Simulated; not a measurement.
# GeCdLi2, r2SCAN: a self-consistent calculation at fixed positions

Program: an electronic-structure code (development build), plane waves with its own PAW datasets. The cell is a known structure type with other elements put in, at an estimated volume, with no exact symmetry. It was generated, and needn't be a real material.

## Input

Lengths are in Å, energies in eV and positions fractional. Keys for the starting density, mixing and convergence are left out.

```yaml
crystal:
  lattice:
    - [-0.12968418, 3.21384162, 3.35814568]
    - [3.21242381, -0.03078911, 3.25924961]
    - [3.20631278, 3.10883552, -0.02467808]
  atoms:
    - { symbol: Ge, position: [0.510149, 0.47857, 0.490761] }
    - { symbol: Cd, position: [0.009616, 0.009808, 0.99585] }
    - { symbol: Li, position: [0.238422, 0.250859, 0.264193] }
    - { symbol: Li, position: [0.759489, 0.718058, 0.756702] }
kpoints:
  mp_grid: { grid: [5, 5, 5], shift: [0.0, 0.5, 0.5] }
magnetization:
  spin_polarized: false
scf:
  occupations: { method: fermi_dirac }
  lower_state_search: "off"
hamiltonian:
  pseudopotentials: { kind: paw }
  xc: r2scan
basis:
  ecutwfc: 500
```

## Result

- Free energy: -12982.2890 eV per cell, -3245.5723 eV per atom (its zero depends on the PAW datasets)
- Energy extrapolated to zero smearing: -12982.2689 eV per cell
- Valence electrons: 40
- k-points at the start of the run: 63
- Spin: not polarised

Electrons near each atom are the smooth valence density's integral over a sphere (radii in Å: Ge 1.40, Cd 1.40, Li 1.40). The spheres may overlap, only waves up to 11 Å⁻¹ are summed, and the values aren't ionic charges.

| Atom | Electrons |
|---|---|
| Ge 1 | 12.76 |
| Cd 2 | 18.73 |
| Li 3 | 2.76 |
| Li 4 | 2.77 |

Long-wave Fourier components of the smooth valence density, as its integral over the cell times exp(-iG·r), in electrons:

| h k l | d, Å | Re | Im |
|---|---|---|---|
| 1 0 0 | 3.888 | 4.77 | -0.23 |
| 0 1 0 | 3.737 | 4.04 | -2.45 |
| 0 0 1 | 3.721 | 4.31 | -0.22 |
| 1 1 1 | 3.687 | 4.66 | -2.83 |
| 1 1 0 | 3.319 | 20.6 | -1.44 |
| 0 1 1 | 3.270 | 20.3 | 1.31 |
| 1 0 1 | 3.174 | 20.1 | -0.31 |
| 1 0 -1 | 2.373 | 22.5 | -1.73 |
| 1 -1 0 | 2.326 | 22.0 | -1.87 |
| 2 1 1 | 2.319 | 22.0 | -1.03 |
| 1 2 1 | 2.288 | 21.4 | 0.82 |
| 0 1 -1 | 2.269 | 21.7 | 0.19 |
| 1 1 2 | 2.232 | 21.3 | 0.65 |
| 2 1 0 | 2.031 | 1.86 | -1.77 |

This state isn't known to be the ground state.
